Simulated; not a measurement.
# Li4Se2, PBE: a self-consistent calculation at fixed positions

Program: an electronic-structure code (development build), plane waves with its own PAW datasets. The cell is a crystal's, with a point defect. It was generated, and needn't be a real material.

## Input

Lengths are in Å, energies in eV and positions fractional. Keys for the starting density, mixing and convergence are left out.

```yaml
crystal:
  lattice:
    - [-2.902752, -0.050617, 2.782094]
    - [3.033763, 0.027257, 2.913105]
    - [0.077874, 6.003192, -0.02336]
  atoms:
    - { symbol: Li, position: [0.04217, 0.021288, 0.013543] }
    - { symbol: Se, position: [0.47776, 0.472107, 0.495101] }
    - { symbol: Li, position: [0.965063, 0.564382, 0.242009] }
    - { symbol: Li, position: [0.466612, 0.997686, 0.762414] }
    - { symbol: Li, position: [0.008878, 0.508471, 0.757476] }
    - { symbol: Se, position: [0.483549, 0.977185, 0.242911] }
kpoints:
  mp_grid: { grid: [5, 4, 3], shift: [0.5, 0.5, 0.5] }
magnetization:
  spin_polarized: false
scf:
  occupations: { method: fermi_dirac }
  lower_state_search: "off"
hamiltonian:
  pseudopotentials: { kind: paw }
  xc: pbe
basis:
  ecutwfc: 420
```

## Result

- Free energy: -11758.5939 eV per cell, -1959.7657 eV per atom (its zero depends on the PAW datasets)
- Energy extrapolated to zero smearing: -11758.5580 eV per cell
- Valence electrons: 44
- k-points at the start of the run: 30
- Spin: not polarised

Electrons near each atom are the smooth valence density's integral over a sphere (radii in Å: Li 1.40, Se 1.40). The spheres may overlap, only waves up to 11 Å⁻¹ are summed, and the values aren't ionic charges.

| Atom | Electrons |
|---|---|
| Li 1 | 3.07 |
| Se 2 | 15.14 |
| Li 3 | 2.81 |
| Li 4 | 2.74 |
| Li 5 | 2.76 |
| Se 6 | 15.09 |

Long-wave Fourier components of the smooth valence density, as its integral over the cell times exp(-iG·r), in electrons:

| h k l | d, Å | Re | Im |
|---|---|---|---|
| 0 0 1 | 6.002 | -10.7 | -12.4 |
| 0 1 0 | 4.202 | 0.23 | 0.33 |
| 1 0 0 | 4.016 | -21.0 | -3.78 |
| 0 1 1 | 3.462 | 16.5 | -7.80 |
| 0 1 -1 | 3.423 | 11.8 | 11.6 |
| 1 0 -1 | 3.376 | 13.2 | -8.88 |
| 1 0 1 | 3.301 | 12.3 | 10.8 |
| 0 0 2 | 3.001 | -3.55 | -0.50 |
| 1 -1 0 | 2.965 | -3.19 | -1.64 |
| 1 1 0 | 2.845 | -3.74 | 0.15 |
| 1 -1 -1 | 2.687 | -8.74 | -7.55 |
| 1 -1 1 | 2.631 | -9.25 | 7.46 |
| 1 1 -1 | 2.580 | -6.54 | -11.1 |
| 1 1 1 | 2.562 | -10.2 | 3.56 |

This state isn't known to be the ground state.
